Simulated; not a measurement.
# Th2Se6Mn2, LDA with spin-orbit coupling: a self-consistent calculation at fixed positions

Program: an electronic-structure code (development build), plane waves with its own PAW datasets. The cell is strained, with displaced atoms. It was generated, and needn't be a real material.

## Input

Lengths are in Å, energies in eV and positions fractional. Keys for the starting density, mixing and convergence are left out.

```yaml
crystal:
  lattice:
    - [4.108622, 0.098984, 0.049924]
    - [1.897192, -6.220072, 0.084616]
    - [-0.115053, 0.08661, -9.683075]
  atoms:
    - { symbol: Th, position: [0.751317, 0.5076, 0.743264] }
    - { symbol: Th, position: [0.270967, 0.479795, 0.246681] }
    - { symbol: Se, position: [0.089731, 0.890323, 0.760889] }
    - { symbol: Se, position: [0.001198, 0.18266, 0.2474] }
    - { symbol: Mn, position: [0.053625, 0.968455, 0.999634] }
    - { symbol: Mn, position: [0.98466, 0.056212, 0.487729] }
    - { symbol: Se, position: [0.375569, 0.255644, 0.940641] }
    - { symbol: Se, position: [0.624184, 0.693184, 0.466867] }
    - { symbol: Se, position: [0.644163, 0.737757, 0.055225] }
    - { symbol: Se, position: [0.333116, 0.292514, 0.559346] }
kpoints:
  mp_grid: { grid: [5, 3, 2], shift: [0.5, 0.5, 0.0] }
magnetization:
  noncollinear: true
  spin_orbit: true
scf:
  occupations: { method: fermi_dirac }
hamiltonian:
  pseudopotentials: { kind: paw_fr }
  xc: lda
basis:
  ecutwfc: 420
```

## Result

- Free energy: -65873.2848 eV per cell, -6587.3285 eV per atom (its zero depends on the PAW datasets)
- Energy extrapolated to zero smearing: -65873.0402 eV per cell
- Valence electrons: 150
- k-points at the start of the run: 16
- Spin: spinor wavefunctions, with every site's spin moment under 0.01 μB

Electrons near each atom are the smooth valence density's integral over a sphere (radii in Å: Th 1.40, Se 1.40, Mn 1.40). The spheres may overlap, only waves up to 11 Å⁻¹ are summed, and the values aren't ionic charges.

| Atom | Electrons |
|---|---|
| Th 1 | 8.42 |
| Th 2 | 8.57 |
| Se 3 | 15.02 |
| Se 4 | 15.30 |
| Mn 5 | 14.34 |
| Mn 6 | 14.12 |
| Se 7 | 14.95 |
| Se 8 | 14.95 |
| Se 9 | 15.00 |
| Se 10 | 15.07 |

Long-wave Fourier components of the smooth valence density, as its integral over the cell times exp(-iG·r), in electrons:

| h k l | d, Å | Re | Im |
|---|---|---|---|
| 0 0 1 | 9.680 | 0.53 | 1.68 |
| 0 1 0 | 6.263 | 15.1 | -7.13 |
| 0 1 -1 | 5.305 | 14.3 | 3.32 |
| 0 1 1 | 5.213 | 2.38 | 11.2 |
| 0 0 2 | 4.840 | 26.6 | -0.69 |
| 1 0 0 | 3.958 | 13.6 | -10.7 |
| 0 1 -2 | 3.866 | 8.97 | 0.11 |
| 1 1 0 | 3.844 | 8.45 | -16.3 |
| 0 1 2 | 3.794 | 14.0 | 8.90 |
| 1 0 -1 | 3.687 | -8.59 | -0.21 |
| 1 0 1 | 3.641 | 7.37 | -6.35 |
| 1 1 -1 | 3.609 | 12.0 | 1.07 |
| 1 1 1 | 3.538 | -16.0 | 8.93 |
| 0 0 3 | 3.227 | -5.71 | 1.94 |

A later search on this cell and these settings reached a lower state, so the state above isn't the ground state.
